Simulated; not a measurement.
# I2Li7N2, a composed functional: a self-consistent calculation at fixed positions

Program: an electronic-structure code (development build), plane waves with its own PAW datasets. The system is an isolated atom, molecule or cluster in a periodic box.

## Input

Lengths are in Å, energies in eV and positions fractional. Keys for the starting density, mixing and convergence are left out.

```yaml
crystal:
  lattice:
    - [17.884884, 0.0, 0.0]
    - [0.0, 15.099968, 0.0]
    - [0.0, 0.0, 14.412693]
  atoms:
    - { symbol: I, position: [0.48506457, 0.350978761, 0.627828263] }
    - { symbol: Li, position: [0.415955313, 0.507478485, 0.48105077] }
    - { symbol: "N", position: [0.360736536, 0.55867918, 0.551734101] }
    - { symbol: Li, position: [0.327127497, 0.462901909, 0.579036567] }
    - { symbol: Li, position: [0.424414493, 0.556214097, 0.632284694] }
    - { symbol: Li, position: [0.30047424, 0.604217563, 0.601987157] }
    - { symbol: Li, position: [0.393714052, 0.649021239, 0.516255842] }
    - { symbol: Li, position: [0.296326662, 0.54927243, 0.459852599] }
    - { symbol: I, position: [0.533678027, 0.414711828, 0.367715306] }
    - { symbol: Li, position: [0.639634646, 0.415164703, 0.516716155] }
    - { symbol: "N", position: [0.703673338, 0.421572151, 0.608199676] }
kpoints:
  mp_grid: { grid: [1, 1, 1], shift: [0.0, 0.0, 0.0] }
magnetization:
  spin_polarized: true
scf:
  occupations: { method: fermi_dirac, width: 0.0825 }
hamiltonian:
  pseudopotentials: { kind: paw }
  xc: { exchange: r2scan, correlation: pbesol }
basis:
  ecutwfc: 500
```

## Result

- Free energy: -17280.7695 eV per cell, -1570.9790 eV per atom (its zero depends on the PAW datasets)
- Energy extrapolated to zero smearing: -17280.7150 eV per cell
- Valence electrons: 65
- k-points at the start of the run: 1
- Spin: collinear
- Total spin moment of the cell: about 1.0 μB

Electrons near each atom are the smooth valence density's integral over a sphere (radii in Å: I 1.40, Li 1.40, N 1.02). The spheres may overlap, only waves up to 11 Å⁻¹ are summed, and the values aren't ionic charges. The spin moments are the program's own, from other spheres that don't overlap.

| Atom | Electrons | Spin moment, μB |
|---|---|---|
| I 1 | 15.07 | 0.01 |
| Li 2 | 3.81 | 0.00 |
| N 3 | 5.40 | -0.01 |
| Li 4 | 3.76 | -0.01 |
| Li 5 | 3.65 | 0.00 |
| Li 6 | 4.43 | -0.01 |
| Li 7 | 3.96 | -0.01 |
| Li 8 | 3.28 | -0.02 |
| I 9 | 15.10 | 0.00 |
| Li 10 | 3.10 | 0.01 |
| N 11 | 4.31 | 1.43 |

Long-wave Fourier components of the smooth valence density, as its integral over the cell times exp(-iG·r), in electrons:

| h k l | d, Å | Re | Im |
|---|---|---|---|
| 1 0 0 | 17.885 | -50.2 | -7.17 |
| 0 1 0 | 15.100 | -50.7 | -19.1 |
| 0 0 1 | 14.413 | -49.3 | 9.12 |
| 1 1 0 | 11.538 | 47.0 | 24.9 |
| 1 -1 0 | 11.538 | 29.1 | -13.1 |
| 1 0 1 | 11.222 | 41.5 | 2.79 |
| 1 0 -1 | 11.222 | 32.2 | 12.0 |
| 0 1 1 | 10.426 | 42.1 | 7.06 |
| 0 1 -1 | 10.426 | 35.9 | 16.5 |
| 1 1 1 | 9.007 | -42.1 | -16.6 |
| 1 1 -1 | 9.007 | -29.6 | -19.9 |
| 1 -1 1 | 9.007 | -21.6 | 5.96 |
| 1 -1 -1 | 9.007 | -19.8 | 5.66 |
| 2 0 0 | 8.942 | 22.7 | 8.34 |

This state isn't known to be the ground state.
